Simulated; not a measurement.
# Li3P3Eu3, PBE: a self-consistent calculation at fixed positions

Program: an electronic-structure code (development build), plane waves with its own PAW datasets. The cell is a known structure type with other elements put in, at an estimated volume. It was generated, and needn't be a real material.

## Input

Lengths are in Å, energies in eV and positions fractional. Keys for the starting density, mixing and convergence are left out.

```yaml
crystal:
  lattice:
    - [3.66415981, 6.34650979, 0.0]
    - [-3.66415981, 6.34650979, 0.0]
    - [0.0, 0.0, 4.31577106]
  atoms:
    - { symbol: Li, position: [0.58525, 0.41475, 0.5] }
    - { symbol: Li, position: [0.41475, 0.0, 0.5] }
    - { symbol: Li, position: [0.0, 0.58525, 0.5] }
    - { symbol: P, position: [0.33333, 0.33334, 0.0] }
    - { symbol: P, position: [0.66667, 0.66666, 0.0] }
    - { symbol: Eu, position: [0.238, 0.762, 0.0] }
    - { symbol: Eu, position: [0.762, 0.0, 0.0] }
    - { symbol: Eu, position: [0.0, 0.238, 0.0] }
    - { symbol: P, position: [0.0, 0.0, 0.5] }
kpoints:
  mp_grid: { grid: [3, 3, 4], shift: [0.0, 0.0, 0.0] }
magnetization:
  spin_polarized: true
scf:
  occupations: { method: cold, width: 0.1178 }
hamiltonian:
  pseudopotentials: { kind: paw }
  xc: pbe
basis:
  ecutwfc: 420
```

## Result

- Free energy: -29186.2460 eV per cell, -3242.9162 eV per atom (its zero depends on the PAW datasets)
- Energy extrapolated to zero smearing: -29186.2843 eV per cell
- Valence electrons: 75
- k-points at the start of the run: 9
- Spin: collinear
- Total spin moment of the cell: about 21.0 μB

Electrons near each atom are the smooth valence density's integral over a sphere (radii in Å: Li 1.40, P 1.39, Eu 1.40). The spheres may overlap, only waves up to 11 Å⁻¹ are summed, and the values aren't ionic charges. The spin moments are the program's own, from other spheres that don't overlap.

| Atom | Electrons | Spin moment, μB |
|---|---|---|
| Li 1 | 2.44 | 0.04 |
| Li 2 | 2.44 | 0.04 |
| Li 3 | 2.44 | 0.04 |
| P 4 | 4.39 | -0.09 |
| P 5 | 4.39 | -0.09 |
| Eu 6 | 15.01 | 6.68 |
| Eu 7 | 15.01 | 6.68 |
| Eu 8 | 15.01 | 6.68 |
| P 9 | 4.76 | -0.07 |

Long-wave Fourier components of the smooth valence density, as its integral over the cell times exp(-iG·r), in electrons:

| h k l | d, Å | Re | Im |
|---|---|---|---|
| 0 1 0 | 6.346 | 14.9 | 0.00 |
| 1 1 0 | 6.346 | 14.9 | 0.00 |
| 1 0 0 | 6.346 | 14.9 | 0.00 |
| 0 0 1 | 4.316 | 34.4 | 0.00 |
| 1 2 0 | 3.664 | -3.83 | 17.0 |
| 1 -1 0 | 3.664 | -3.83 | 17.0 |
| 2 1 0 | 3.664 | -3.83 | -17.0 |
| 0 1 1 | 3.569 | 9.19 | 0.00 |
| 0 1 -1 | 3.569 | 9.19 | 0.00 |
| 1 0 1 | 3.569 | 9.19 | 0.00 |
| 1 0 -1 | 3.569 | 9.19 | 0.00 |
| 1 1 1 | 3.569 | 9.19 | 0.00 |
| 1 1 -1 | 3.569 | 9.19 | 0.00 |
| 0 2 0 | 3.173 | -6.16 | 0.00 |

A later search on this cell and these settings reached a state 3.0 meV per atom lower, so the state above isn't the ground state.
